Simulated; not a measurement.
# SiH4, r2SCAN: a self-consistent calculation at fixed positions

Program: an electronic-structure code (development build), plane waves with its own PAW datasets. The system is an isolated atom, molecule or cluster in a periodic box.

## Input

Lengths are in Å, energies in eV and positions fractional. Keys for the starting density, mixing and convergence are left out.

```yaml
crystal:
  lattice:
    - [10.580331, 0.0, 0.0]
    - [0.0, 10.469318, 0.0]
    - [0.0, 0.0, 10.677333]
  atoms:
    - { symbol: Si, position: [0.491552942, 0.523413316, 0.502186024] }
    - { symbol: H, position: [0.559250658, 0.592902032, 0.399166941] }
    - { symbol: H, position: [0.449137746, 0.407097968, 0.441482408] }
    - { symbol: H, position: [0.597173441, 0.481250599, 0.600833059] }
    - { symbol: H, position: [0.402826559, 0.585811966, 0.558557114] }
kpoints:
  mp_grid: { grid: [1, 1, 1], shift: [0.0, 0.0, 0.0] }
magnetization:
  spin_polarized: false
scf:
  occupations: { method: methfessel_paxton, width: 0.0192 }
  lower_state_search: "off"
hamiltonian:
  pseudopotentials: { kind: paw }
  xc: r2scan
basis:
  ecutwfc: 500
```

## Result

- Free energy: -702.2073 eV per cell, -140.4415 eV per atom (its zero depends on the PAW datasets)
- Energy extrapolated to zero smearing: -702.2073 eV per cell
- Valence electrons: 8
- k-points at the start of the run: 1
- Spin: not polarised

Electrons near each atom are the smooth valence density's integral over a sphere (radii in Å: Si 1.40, H 0.66). The spheres may overlap, only waves up to 11 Å⁻¹ are summed, and the values aren't ionic charges.

| Atom | Electrons |
|---|---|
| Si 1 | 4.13 |
| H 2 | 0.72 |
| H 3 | 0.75 |
| H 4 | 0.67 |
| H 5 | 0.85 |

Long-wave Fourier components of the smooth valence density, as its integral over the cell times exp(-iG·r), in electrons:

| h k l | d, Å | Re | Im |
|---|---|---|---|
| 0 0 1 | 10.677 | -6.97 | 0.04 |
| 1 0 0 | 10.580 | -7.01 | -0.09 |
| 0 1 0 | 10.469 | -6.96 | 0.88 |
| 1 0 1 | 7.516 | 6.08 | 0.28 |
| 1 0 -1 | 7.516 | 6.15 | 0.14 |
| 0 1 1 | 7.475 | 6.08 | -0.89 |
| 0 1 -1 | 7.475 | 6.06 | -0.60 |
| 1 1 0 | 7.442 | 6.10 | -0.73 |
| 1 -1 0 | 7.442 | 6.09 | 0.76 |
| 1 1 1 | 6.105 | -5.28 | 0.84 |
| 1 1 -1 | 6.105 | -5.39 | 0.15 |
| 1 -1 1 | 6.105 | -5.21 | -1.04 |
| 1 -1 -1 | 6.105 | -5.40 | -0.46 |
| 0 0 2 | 5.339 | 4.49 | -0.06 |

This state isn't known to be the ground state.
